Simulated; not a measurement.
# Mg12Ce4, a composed functional: a self-consistent calculation at fixed positions

Program: an electronic-structure code (development build), plane waves with its own PAW datasets. The cell is a slab in vacuum. It was generated, and needn't be a real material.

## Input

Lengths are in Å, energies in eV and positions fractional. Keys for the starting density, mixing and convergence are left out.

```yaml
crystal:
  lattice:
    - [7.333801, 0.0, 0.0]
    - [-0.150847, -5.144892, 0.0]
    - [0.0, 0.0, 25.43350193]
  atoms:
    - { symbol: Mg, position: [0.019853, 0.274872, 0.34789702] }
    - { symbol: Mg, position: [0.516286, 0.716144, 0.45029553] }
    - { symbol: Mg, position: [0.953251, 0.248958, 0.55788847] }
    - { symbol: Mg, position: [0.514828, 0.720213, 0.66579514] }
    - { symbol: Mg, position: [0.528413, 0.245125, 0.35710402] }
    - { symbol: Mg, position: [0.985176, 0.827895, 0.45276011] }
    - { symbol: Mg, position: [0.523518, 0.222586, 0.54444174] }
    - { symbol: Mg, position: [0.025211, 0.765196, 0.64449322] }
    - { symbol: Mg, position: [0.246905, 0.76703, 0.33420486] }
    - { symbol: Mg, position: [0.749408, 0.287325, 0.45688388] }
    - { symbol: Mg, position: [0.242877, 0.777652, 0.54737412] }
    - { symbol: Mg, position: [0.706475, 0.26122, 0.65147393] }
    - { symbol: Ce, position: [0.835993, 0.774217, 0.35177457] }
    - { symbol: Ce, position: [0.237252, 0.257232, 0.45681875] }
    - { symbol: Ce, position: [0.774654, 0.739829, 0.56234583] }
    - { symbol: Ce, position: [0.233875, 0.266072, 0.65839666] }
kpoints:
  mp_grid: { grid: [3, 4, 1], shift: [0.0, 0.5, 0.0] }
magnetization:
  spin_polarized: false
scf:
  occupations: { method: fermi_dirac, width: 0.0107 }
  lower_state_search: standard
hamiltonian:
  pseudopotentials: { kind: paw }
  xc: { exchange: r2scan, correlation: pbe }
efield:
  axis: 3
  dipole_correction: true
basis:
  ecutwfc: 500
```

## Result

- Free energy: -49465.0982 eV per cell, -3091.5686 eV per atom (its zero depends on the PAW datasets)
- Energy extrapolated to zero smearing: -49465.0940 eV per cell
- Valence electrons: 168
- k-points at the start of the run: 6
- Spin: not polarised

Electrons near each atom are the smooth valence density's integral over a sphere (radii in Å: Mg 1.40, Ce 1.40). The spheres may overlap, only waves up to 11 Å⁻¹ are summed, and the values aren't ionic charges.

| Atom | Electrons |
|---|---|
| Mg 1 | 8.97 |
| Mg 2 | 8.88 |
| Mg 3 | 9.05 |
| Mg 4 | 8.85 |
| Mg 5 | 8.79 |
| Mg 6 | 9.05 |
| Mg 7 | 8.98 |
| Mg 8 | 9.02 |
| Mg 9 | 8.79 |
| Mg 10 | 8.93 |
| Mg 11 | 8.85 |
| Mg 12 | 8.86 |
| Ce 13 | 9.38 |
| Ce 14 | 9.34 |
| Ce 15 | 9.42 |
| Ce 16 | 9.30 |

Long-wave Fourier components of the smooth valence density, as its integral over the cell times exp(-iG·r), in electrons:

| h k l | d, Å | Re | Im |
|---|---|---|---|
| 0 0 1 | 25.433 | -126 | 2.38 |
| 0 0 2 | 12.717 | 37.3 | -2.58 |
| 0 0 3 | 8.478 | 28.3 | 0.95 |
| 1 0 0 | 7.331 | 6.38 | 3.98 |
| 1 0 1 | 7.044 | -6.49 | -10.6 |
| 1 0 -1 | 7.044 | -3.46 | 0.20 |
| 0 0 4 | 6.358 | -30.8 | 0.40 |
| 1 0 2 | 6.351 | 3.03 | 9.55 |
| 1 0 -2 | 6.351 | -0.53 | 3.16 |
| 1 0 3 | 5.545 | 2.75 | 1.76 |
| 1 0 -3 | 5.545 | 3.72 | -8.30 |
| 0 1 0 | 5.145 | 1.21 | -1.07 |
| 0 0 5 | 5.087 | -8.35 | -0.50 |
| 0 1 1 | 5.043 | -1.93 | 0.01 |

This state isn't known to be the ground state.
